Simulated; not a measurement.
# Na3F3O3Mo, a composed functional: a self-consistent calculation at fixed positions

Program: an electronic-structure code (development build), plane waves with its own PAW datasets. The cell is a slab in vacuum. It was generated, and needn't be a real material.

## Input

Lengths are in Å, energies in eV and positions fractional. Keys for the starting density, mixing and convergence are left out.

```yaml
crystal:
  lattice:
    - [5.728706, 0.0, 0.0]
    - [0.237305, -5.821217, 0.0]
    - [0.0, 0.0, 19.58531889]
  atoms:
    - { symbol: Na, position: [0.855572, 0.665202, 0.5336649] }
    - { symbol: F, position: [0.69963, 0.761038, 0.44368334] }
    - { symbol: F, position: [0.150821, 0.898307, 0.4891306] }
    - { symbol: F, position: [0.7699, 0.015457, 0.54413687] }
    - { symbol: O, position: [0.062841, 0.328737, 0.47301409] }
    - { symbol: O, position: [0.611346, 0.256832, 0.43399855] }
    - { symbol: O, position: [0.500769, 0.546603, 0.56600145] }
    - { symbol: Mo, position: [0.894427, 0.108681, 0.44940917] }
    - { symbol: Na, position: [0.3498, 0.128215, 0.54014282] }
    - { symbol: Na, position: [0.404706, 0.598124, 0.44056203] }
kpoints:
  mp_grid: { grid: [3, 3, 1], shift: [0.5, 0.0, 0.0] }
magnetization:
  spin_polarized: false
scf:
  occupations: { method: fermi_dirac }
  lower_state_search: "off"
hamiltonian:
  pseudopotentials: { kind: paw }
  xc: { exchange: r2scan, correlation: pbesol }
efield:
  axis: 3
  dipole_correction: true
basis:
  ecutwfc: 500
```

## Result

- Free energy: -13590.3377 eV per cell, -1359.0338 eV per atom (its zero depends on the PAW datasets)
- Energy extrapolated to zero smearing: -13590.1590 eV per cell
- Valence electrons: 80
- k-points at the start of the run: 5
- Spin: not polarised

Electrons near each atom are the smooth valence density's integral over a sphere (radii in Å: Na 1.40, F 0.96, O 0.95, Mo 1.40). The spheres may overlap, only waves up to 11 Å⁻¹ are summed, and the values aren't ionic charges.

| Atom | Electrons |
|---|---|
| Na 1 | 8.58 |
| F 2 | 6.77 |
| F 3 | 6.80 |
| F 4 | 6.73 |
| O 5 | 5.80 |
| O 6 | 5.65 |
| O 7 | 5.37 |
| Mo 8 | 13.41 |
| Na 9 | 8.34 |
| Na 10 | 8.48 |

Long-wave Fourier components of the smooth valence density, as its integral over the cell times exp(-iG·r), in electrons:

| h k l | d, Å | Re | Im |
|---|---|---|---|
| 0 0 1 | 19.585 | -75.7 | -5.35 |
| 0 0 2 | 9.793 | 63.6 | 9.50 |
| 0 0 3 | 6.528 | -46.2 | -11.6 |
| 0 1 0 | 5.821 | 7.61 | -0.27 |
| 1 0 0 | 5.724 | 0.00 | 11.6 |
| 0 1 1 | 5.580 | -9.24 | -0.13 |
| 0 1 -1 | 5.580 | -6.12 | 0.40 |
| 1 0 1 | 5.494 | 1.04 | -11.7 |
| 1 0 -1 | 5.494 | -2.84 | -9.25 |
| 0 1 2 | 5.004 | 10.6 | 0.43 |
| 0 1 -2 | 5.004 | 5.10 | 0.02 |
| 1 0 2 | 4.942 | 0.06 | 9.88 |
| 1 0 -2 | 4.942 | 6.66 | 5.26 |
| 0 0 4 | 4.896 | 26.5 | 11.3 |

This state isn't known to be the ground state.
